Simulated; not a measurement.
# Sc4Pt6Si4, PBE: a self-consistent calculation at fixed positions

Program: an electronic-structure code (development build), plane waves with its own PAW datasets. The cell is a crystal's, with a point defect. It was generated, and needn't be a real material.

## Input

Lengths are in Å, energies in eV and positions fractional. Keys for the starting density, mixing and convergence are left out.

```yaml
crystal:
  lattice:
    - [6.275468, 0.080447, -0.008096]
    - [0.10999, 8.682733, 0.098613]
    - [-0.005142, 0.04581, 4.135262]
  atoms:
    - { symbol: Sc, position: [0.421653, 0.165194, 0.960079] }
    - { symbol: Sc, position: [0.607555, 0.83564, 0.002863] }
    - { symbol: Sc, position: [0.890283, 0.324791, 0.948064] }
    - { symbol: Sc, position: [0.103409, 0.691461, 0.012836] }
    - { symbol: Pt, position: [0.182105, 0.427231, 0.515656] }
    - { symbol: Pt, position: [0.804833, 0.558972, 0.538566] }
    - { symbol: Si, position: [0.736476, 0.107522, 0.567768] }
    - { symbol: Pt, position: [0.333612, 0.91504, 0.474341] }
    - { symbol: Pt, position: [0.029239, 0.996005, 0.035158] }
    - { symbol: Pt, position: [0.482034, 0.509015, 0.968146] }
    - { symbol: Pt, position: [0.077472, 0.153429, 0.52708] }
    - { symbol: Si, position: [0.948076, 0.86674, 0.543803] }
    - { symbol: Si, position: [0.58391, 0.335232, 0.501631] }
    - { symbol: Si, position: [0.403645, 0.656845, 0.539585] }
kpoints:
  mp_grid: { grid: [3, 2, 4], shift: [0.0, 0.5, 0.5] }
magnetization:
  spin_polarized: false
scf:
  occupations: { method: fermi_dirac }
  lower_state_search: "off"
hamiltonian:
  pseudopotentials: { kind: paw }
  xc: pbe
basis:
  ecutwfc: 420
```

## Result

- Free energy: -86233.7903 eV per cell, -6159.5564 eV per atom (its zero depends on the PAW datasets)
- Energy extrapolated to zero smearing: -86233.6684 eV per cell
- Valence electrons: 168
- k-points at the start of the run: 12
- Spin: not polarised

Electrons near each atom are the smooth valence density's integral over a sphere (radii in Å: Sc 1.40, Pt 1.40, Si 1.40). The spheres may overlap, only waves up to 11 Å⁻¹ are summed, and the values aren't ionic charges.

| Atom | Electrons |
|---|---|
| Sc 1 | 9.69 |
| Sc 2 | 9.59 |
| Sc 3 | 9.82 |
| Sc 4 | 9.69 |
| Pt 5 | 17.23 |
| Pt 6 | 17.13 |
| Si 7 | 4.06 |
| Pt 8 | 17.30 |
| Pt 9 | 17.46 |
| Pt 10 | 17.27 |
| Pt 11 | 17.69 |
| Si 12 | 3.90 |
| Si 13 | 3.91 |
| Si 14 | 4.17 |

Long-wave Fourier components of the smooth valence density, as its integral over the cell times exp(-iG·r), in electrons:

| h k l | d, Å | Re | Im |
|---|---|---|---|
| 0 1 0 | 8.679 | -3.32 | -4.56 |
| 1 0 0 | 6.274 | 14.5 | -19.9 |
| 1 1 0 | 5.147 | 6.01 | -27.0 |
| 1 -1 0 | 5.024 | 16.0 | -1.58 |
| 0 2 0 | 4.340 | 28.2 | 1.03 |
| 0 0 1 | 4.135 | -3.94 | 10.3 |
| 0 1 1 | 3.766 | 12.5 | -2.50 |
| 0 1 -1 | 3.700 | -0.42 | 16.0 |
| 1 2 0 | 3.612 | 5.42 | -14.5 |
| 1 -2 0 | 3.527 | -8.16 | 4.74 |
| 1 0 -1 | 3.457 | -9.18 | 12.6 |
| 1 0 1 | 3.448 | -17.4 | 10.8 |
| 1 1 1 | 3.241 | 27.3 | 18.8 |
| 1 -1 -1 | 3.217 | 11.4 | -3.01 |

This state isn't known to be the ground state.
